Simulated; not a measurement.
# Ba2H2Si2Ga2CaTe, r2SCAN: a self-consistent calculation at fixed positions

Program: an electronic-structure code (development build), plane waves with its own PAW datasets. The cell is a stack of two films. It was generated, and needn't be a real material.

## Input

Lengths are in Å, energies in eV and positions fractional. Keys for the starting density, mixing and convergence are left out.

```yaml
crystal:
  lattice:
    - [4.306611, -0.004421, -0.019346]
    - [-2.146316, -6.92288, -0.098423]
    - [-0.03447, 0.121825, 7.881686]
  atoms:
    - { symbol: Ba, position: [0.192124, 0.939407, 0.145183] }
    - { symbol: Ba, position: [0.511994, 0.610847, 0.508969] }
    - { symbol: H, position: [0.604173, 0.758232, 0.254654] }
    - { symbol: H, position: [0.925327, 0.411467, 0.589351] }
    - { symbol: Si, position: [0.893916, 0.356145, 0.196524] }
    - { symbol: Si, position: [0.190396, 0.001774, 0.554657] }
    - { symbol: Ga, position: [0.48672, 0.508445, 0.103116] }
    - { symbol: Ga, position: [0.778981, 0.17907, 0.464354] }
    - { symbol: Ca, position: [0.781838, 0.788482, 0.774332] }
    - { symbol: Te, position: [0.146239, 0.497, 0.911731] }
kpoints:
  mp_grid: { grid: [5, 3, 3], shift: [0.5, 0.0, 0.5] }
magnetization:
  spin_polarized: false
scf:
  occupations: { method: gaussian, width: 0.0746 }
  lower_state_search: "off"
hamiltonian:
  pseudopotentials: { kind: paw }
  xc: r2scan
basis:
  ecutwfc: 500
```

## Result

- Free energy: -29633.8692 eV per cell, -2963.3869 eV per atom (its zero depends on the PAW datasets)
- Energy extrapolated to zero smearing: -29633.8659 eV per cell
- Valence electrons: 82
- k-points at the start of the run: 23
- Spin: not polarised

Electrons near each atom are the smooth valence density's integral over a sphere (radii in Å: Ba 1.40, H 0.66, Si 1.40, Ga 1.40, Ca 1.40, Te 1.40). The spheres may overlap, only waves up to 11 Å⁻¹ are summed, and the values aren't ionic charges.

| Atom | Electrons |
|---|---|
| Ba 1 | 7.39 |
| Ba 2 | 7.52 |
| H 3 | 0.65 |
| H 4 | 0.64 |
| Si 5 | 3.35 |
| Si 6 | 3.21 |
| Ga 7 | 12.69 |
| Ga 8 | 12.06 |
| Ca 9 | 8.72 |
| Te 10 | 14.58 |

Long-wave Fourier components of the smooth valence density, as its integral over the cell times exp(-iG·r), in electrons:

| h k l | d, Å | Re | Im |
|---|---|---|---|
| 0 0 1 | 7.879 | 5.30 | -2.08 |
| 0 1 0 | 6.923 | -17.2 | 3.78 |
| 0 1 -1 | 5.282 | -9.91 | 10.7 |
| 0 1 1 | 5.122 | -26.6 | 5.82 |
| 1 0 0 | 4.114 | -0.97 | 2.48 |
| 1 -1 0 | 4.110 | 4.51 | 14.4 |
| 0 0 2 | 3.939 | 13.8 | -1.81 |
| 1 0 -1 | 3.674 | 2.33 | -27.0 |
| 1 -1 1 | 3.645 | 1.94 | -1.03 |
| 1 -1 -1 | 3.643 | 11.8 | -1.03 |
| 1 0 1 | 3.621 | -0.61 | -9.29 |
| 0 1 -2 | 3.470 | -11.1 | -10.2 |
| 0 2 0 | 3.461 | 13.0 | -4.44 |
| 0 1 2 | 3.379 | -4.21 | -12.2 |

This state isn't known to be the ground state.
